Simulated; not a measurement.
# VK3O7C, PBE: a self-consistent calculation at fixed positions

Program: an electronic-structure code (development build), plane waves with its own PAW datasets. The cell is a crystal's, with a point defect. It was generated, and needn't be a real material.

## Input

Lengths are in Å, energies in eV and positions fractional. Keys for the starting density, mixing and convergence are left out.

```yaml
crystal:
  lattice:
    - [4.571335, 4.717685, 0.005356]
    - [4.587793, -4.733617, 0.003608]
    - [3.090592, -0.006268, -4.784139]
  atoms:
    - { symbol: V, position: [0.406679, 0.407071, 0.799168] }
    - { symbol: K, position: [0.008563, 0.006431, 0.70955] }
    - { symbol: K, position: [0.767262, 0.335921, 0.156645] }
    - { symbol: K, position: [0.328953, 0.766374, 0.164296] }
    - { symbol: O, position: [0.307095, 0.30469, 0.143186] }
    - { symbol: O, position: [0.651939, 0.658797, 0.734913] }
    - { symbol: O, position: [0.661303, 0.659855, 0.34271] }
    - { symbol: O, position: [0.919285, 0.917756, 0.307744] }
    - { symbol: O, position: [0.442529, 0.166379, 0.694669] }
    - { symbol: O, position: [0.638019, 0.227676, 0.727423] }
    - { symbol: O, position: [0.240035, 0.649805, 0.733759] }
    - { symbol: C, position: [0.76282, 0.766089, 0.432744] }
kpoints:
  mp_grid: { grid: [3, 3, 4], shift: [0.0, 0.0, 0.0] }
magnetization:
  spin_polarized: false
scf:
  occupations: { method: fermi_dirac, width: 0.1493 }
  lower_state_search: "off"
hamiltonian:
  pseudopotentials: { kind: paw }
  xc: pbe
basis:
  ecutwfc: 420
```

## Result

- Free energy: -11751.4852 eV per cell, -979.2904 eV per atom (its zero depends on the PAW datasets)
- Energy extrapolated to zero smearing: -11751.4818 eV per cell
- Valence electrons: 86
- k-points at the start of the run: 19
- Spin: not polarised

Electrons near each atom are the smooth valence density's integral over a sphere (radii in Å: V 1.40, K 1.40, O 0.95, C 1.06). The spheres may overlap, only waves up to 11 Å⁻¹ are summed, and the values aren't ionic charges.

| Atom | Electrons |
|---|---|
| V 1 | 13.56 |
| K 2 | 7.81 |
| K 3 | 7.83 |
| K 4 | 7.83 |
| O 5 | 5.67 |
| O 6 | 5.74 |
| O 7 | 5.92 |
| O 8 | 6.07 |
| O 9 | 5.73 |
| O 10 | 5.71 |
| O 11 | 5.49 |
| C 12 | 5.86 |

Long-wave Fourier components of the smooth valence density, as its integral over the cell times exp(-iG·r), in electrons:

| h k l | d, Å | Re | Im |
|---|---|---|---|
| 0 1 0 | 5.977 | -7.54 | -0.81 |
| 1 0 0 | 5.961 | -16.2 | 0.93 |
| 0 1 1 | 4.867 | 2.85 | -12.2 |
| 1 0 1 | 4.857 | 3.98 | -21.2 |
| 0 0 1 | 4.787 | 0.96 | 11.1 |
| 1 -1 0 | 4.726 | 19.2 | -5.41 |
| 1 1 1 | 4.372 | -11.0 | 6.54 |
| 1 1 0 | 3.849 | 15.3 | 9.91 |
| 1 -1 -1 | 3.364 | -10.6 | -3.72 |
| 1 -1 1 | 3.362 | -2.87 | 6.58 |
| 0 2 1 | 3.215 | 11.5 | 18.8 |
| 2 0 1 | 3.204 | 2.01 | 22.4 |
| 0 1 -1 | 3.146 | -14.9 | -4.61 |
| 1 0 -1 | 3.144 | -10.5 | 1.49 |

This state isn't known to be the ground state.
